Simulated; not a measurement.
# Tm4Pd4Pb2, PBE: a self-consistent calculation at fixed positions

Program: an electronic-structure code (development build), plane waves with its own PAW datasets. The cell is a known structure type with other elements put in, then strained and with its atoms displaced. It was generated, and needn't be a real material.

## Input

Lengths are in Å, energies in eV and positions fractional. Keys for the starting density, mixing and convergence are left out.

```yaml
crystal:
  lattice:
    - [7.65185, -0.122726, -0.02368]
    - [-0.122726, 7.694168, -0.091455]
    - [-0.011574, -0.0447, 3.892044]
  atoms:
    - { symbol: Tm, position: [0.160184, 0.679288, 0.453516] }
    - { symbol: Tm, position: [0.330277, 0.168678, 0.488806] }
    - { symbol: Tm, position: [0.809214, 0.326355, 0.504164] }
    - { symbol: Tm, position: [0.714024, 0.788954, 0.47779] }
    - { symbol: Pd, position: [0.388873, 0.831742, 0.966191] }
    - { symbol: Pd, position: [0.091573, 0.371812, 0.016737] }
    - { symbol: Pd, position: [0.598975, 0.130862, 0.982133] }
    - { symbol: Pd, position: [0.908948, 0.638913, 0.950328] }
    - { symbol: Pb, position: [0.031412, 0.994479, 0.9922] }
    - { symbol: Pb, position: [0.520226, 0.494672, 0.938372] }
kpoints:
  mp_grid: { grid: [3, 3, 5], shift: [0.5, 0.5, 0.5] }
magnetization:
  spin_polarized: false
scf:
  occupations: { method: fermi_dirac }
  lower_state_search: "off"
hamiltonian:
  pseudopotentials: { kind: paw }
  xc: pbe
basis:
  ecutwfc: 420
```

## Result

- Free energy: -103356.1413 eV per cell, -10335.6141 eV per atom (its zero depends on the PAW datasets)
- Energy extrapolated to zero smearing: -103355.3522 eV per cell
- Valence electrons: 192
- k-points at the start of the run: 23
- Spin: not polarised

Electrons near each atom are the smooth valence density's integral over a sphere (radii in Å: Tm 1.40, Pd 1.40, Pb 1.40). The spheres may overlap, only waves up to 11 Å⁻¹ are summed, and the values aren't ionic charges.

| Atom | Electrons |
|---|---|
| Tm 1 | 20.98 |
| Tm 2 | 20.86 |
| Tm 3 | 20.91 |
| Tm 4 | 20.91 |
| Pd 5 | 17.30 |
| Pd 6 | 17.33 |
| Pd 7 | 17.28 |
| Pd 8 | 17.54 |
| Pb 9 | 12.12 |
| Pb 10 | 12.14 |

Long-wave Fourier components of the smooth valence density, as its integral over the cell times exp(-iG·r), in electrons:

| h k l | d, Å | Re | Im |
|---|---|---|---|
| 0 1 0 | 7.690 | -6.17 | 5.52 |
| 1 0 0 | 7.649 | 5.63 | 2.03 |
| 1 -1 0 | 5.512 | -24.3 | -14.7 |
| 1 1 0 | 5.338 | -23.0 | 0.43 |
| 0 0 1 | 3.891 | 1.63 | 2.84 |
| 0 2 0 | 3.845 | -39.0 | -6.52 |
| 2 0 0 | 3.824 | -10.5 | -2.22 |
| 0 1 -1 | 3.505 | 0.44 | 1.98 |
| 1 -2 0 | 3.480 | 17.9 | -10.1 |
| 1 0 -1 | 3.478 | 4.23 | -0.06 |
| 2 -1 0 | 3.469 | -9.04 | 7.19 |
| 1 0 1 | 3.459 | -7.02 | -10.5 |
| 0 1 1 | 3.439 | 2.08 | -0.78 |
| 1 2 0 | 3.392 | -14.2 | 0.70 |

This state isn't known to be the ground state.
